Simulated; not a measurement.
# Zn10V8, a composed functional: a self-consistent calculation at fixed positions

Program: an electronic-structure code (development build), plane waves with its own PAW datasets. The cell is disordered. It was generated, and needn't be a real material.

## Input

Lengths are in Å, energies in eV and positions fractional. Keys for the starting density, mixing and convergence are left out.

```yaml
crystal:
  lattice:
    - [6.2419, 0.481243, 0.929082]
    - [-0.889475, 6.747077, -0.327036]
    - [-0.748311, -0.656572, 6.249987]
  atoms:
    - { symbol: Zn, position: [0.301646, 0.995041, 0.408185] }
    - { symbol: Zn, position: [0.486606, 0.845783, 0.085084] }
    - { symbol: Zn, position: [0.957894, 0.19663, 0.699477] }
    - { symbol: Zn, position: [0.189182, 0.422529, 0.566684] }
    - { symbol: Zn, position: [0.870061, 0.338051, 0.398654] }
    - { symbol: Zn, position: [0.51184, 0.286469, 0.456206] }
    - { symbol: Zn, position: [0.492176, 0.620053, 0.580543] }
    - { symbol: Zn, position: [0.048136, 0.907455, 0.86421] }
    - { symbol: V, position: [0.946594, 0.703318, 0.509601] }
    - { symbol: V, position: [0.940027, 0.98458, 0.249429] }
    - { symbol: V, position: [0.653703, 0.956667, 0.658297] }
    - { symbol: V, position: [0.652691, 0.560745, 0.217511] }
    - { symbol: V, position: [0.199426, 0.296489, 0.177248] }
    - { symbol: V, position: [0.762521, 0.500817, 0.805751] }
    - { symbol: V, position: [0.335509, 0.180665, 0.782686] }
    - { symbol: V, position: [0.663822, 0.177636, 0.04639] }
    - { symbol: Zn, position: [0.279193, 0.656748, 0.295749] }
    - { symbol: Zn, position: [0.33631, 0.553877, 0.900546] }
kpoints:
  mp_grid: { grid: [3, 3, 3], shift: [0.5, 0.0, 0.5] }
magnetization:
  spin_polarized: false
scf:
  occupations: { method: fermi_dirac }
  lower_state_search: "off"
hamiltonian:
  pseudopotentials: { kind: paw }
  xc: { exchange: r2scan, correlation: pbesol }
basis:
  ecutwfc: 500
```

## Result

- Free energy: -56659.2508 eV per cell, -3147.7362 eV per atom (its zero depends on the PAW datasets)
- Energy extrapolated to zero smearing: -56658.9907 eV per cell
- Valence electrons: 224
- k-points at the start of the run: 14
- Spin: not polarised

Electrons near each atom are the smooth valence density's integral over a sphere (radii in Å: Zn 1.40, V 1.40). The spheres may overlap, only waves up to 11 Å⁻¹ are summed, and the values aren't ionic charges.

| Atom | Electrons |
|---|---|
| Zn 1 | 11.70 |
| Zn 2 | 11.57 |
| Zn 3 | 11.81 |
| Zn 4 | 12.12 |
| Zn 5 | 12.02 |
| Zn 6 | 11.91 |
| Zn 7 | 11.99 |
| Zn 8 | 11.41 |
| V 9 | 12.25 |
| V 10 | 12.08 |
| V 11 | 12.06 |
| V 12 | 12.25 |
| V 13 | 12.14 |
| V 14 | 12.02 |
| V 15 | 12.34 |
| V 16 | 12.08 |
| Zn 17 | 11.95 |
| Zn 18 | 11.65 |

Long-wave Fourier components of the smooth valence density, as the integral over the cell of the density times exp(-iG·r), in electrons:

| h k l | d, Å | Re | Im |
|---|---|---|---|
| 0 1 0 | 6.740 | -8.80 | -12.3 |
| 1 0 0 | 6.317 | -10.2 | -5.99 |
| 0 0 1 | 6.271 | -22.0 | -0.80 |
| 0 1 -1 | 4.932 | 6.39 | 1.35 |
| 1 -1 0 | 4.749 | 11.1 | 9.40 |
| 1 1 0 | 4.481 | 11.5 | -4.82 |
| 1 0 1 | 4.478 | -13.5 | 5.38 |
| 1 0 -1 | 4.423 | -5.00 | -1.05 |
| 0 1 1 | 4.312 | 17.2 | 3.12 |
| 1 -1 1 | 3.990 | 2.23 | 11.9 |
| 1 1 -1 | 3.792 | 16.9 | 8.81 |
| 1 -1 -1 | 3.610 | 2.63 | -2.05 |
| 1 1 1 | 3.515 | 3.63 | -11.2 |
| 0 2 0 | 3.370 | 4.91 | -5.90 |

This state isn't known to be the ground state.
